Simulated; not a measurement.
# B4Au4, PBE: a self-consistent calculation at fixed positions

Program: an electronic-structure code (development build), plane waves with its own PAW datasets. The cell is a known structure type with other elements put in, at an estimated volume. It was generated, and needn't be a real material.

## Input

Lengths are in Å, energies in eV and positions fractional. Keys for the starting density, mixing and convergence are left out.

```yaml
crystal:
  lattice:
    - [6.282344, 0.0, 0.0]
    - [0.0, 3.718354, 0.0]
    - [0.0, 0.0, 4.820762]
  atoms:
    - { symbol: B, position: [0.18376, 0.25, 0.63762] }
    - { symbol: B, position: [0.31624, 0.75, 0.13762] }
    - { symbol: B, position: [0.68376, 0.25, 0.86238] }
    - { symbol: B, position: [0.81624, 0.75, 0.36238] }
    - { symbol: Au, position: [0.03735, 0.25, 0.13383] }
    - { symbol: Au, position: [0.46265, 0.75, 0.63383] }
    - { symbol: Au, position: [0.53735, 0.25, 0.36617] }
    - { symbol: Au, position: [0.96265, 0.75, 0.86617] }
kpoints:
  mp_grid: { grid: [3, 5, 4], shift: [0.5, 0.0, 0.0] }
magnetization:
  spin_polarized: false
scf:
  occupations: { method: fermi_dirac }
  lower_state_search: "off"
hamiltonian:
  pseudopotentials: { kind: paw }
  xc: pbe
basis:
  ecutwfc: 420
```

## Result

- Free energy: -53205.5762 eV per cell, -6650.6970 eV per atom (its zero depends on the PAW datasets)
- Energy extrapolated to zero smearing: -53205.5084 eV per cell
- Valence electrons: 88
- k-points at the start of the run: 18
- Spin: not polarised

Electrons near each atom are the smooth valence density's integral over a sphere (radii in Å: B 1.15, Au 1.40). The spheres may overlap, only waves up to 11 Å⁻¹ are summed, and the values aren't ionic charges.

| Atom | Electrons |
|---|---|
| B 1 | 2.26 |
| B 2 | 2.26 |
| B 3 | 2.26 |
| B 4 | 2.26 |
| Au 5 | 18.31 |
| Au 6 | 18.31 |
| Au 7 | 18.31 |
| Au 8 | 18.31 |

Long-wave Fourier components of the smooth valence density, as its integral over the cell times exp(-iG·r), in electrons:

| h k l | d, Å | Re | Im |
|---|---|---|---|
| 1 0 1 | 3.825 | 34.1 | 0.00 |
| 1 0 -1 | 3.825 | 34.1 | 0.00 |
| 2 0 0 | 3.141 | 39.6 | 0.00 |
| 0 1 1 | 2.944 | -30.5 | 0.00 |
| 0 1 -1 | 2.944 | 30.5 | 0.00 |
| 1 1 1 | 2.666 | -4.19 | 0.00 |
| 1 1 -1 | 2.666 | -4.19 | 0.00 |
| 1 -1 1 | 2.666 | 4.19 | 0.00 |
| 1 -1 -1 | 2.666 | 4.19 | 0.00 |
| 2 0 1 | 2.632 | -11.7 | 0.00 |
| 2 0 -1 | 2.632 | 11.7 | 0.00 |
| 0 0 2 | 2.410 | -4.40 | 0.00 |
| 2 1 0 | 2.400 | -18.8 | 0.00 |
| 2 -1 0 | 2.400 | 18.8 | 0.00 |

This state isn't known to be the ground state.
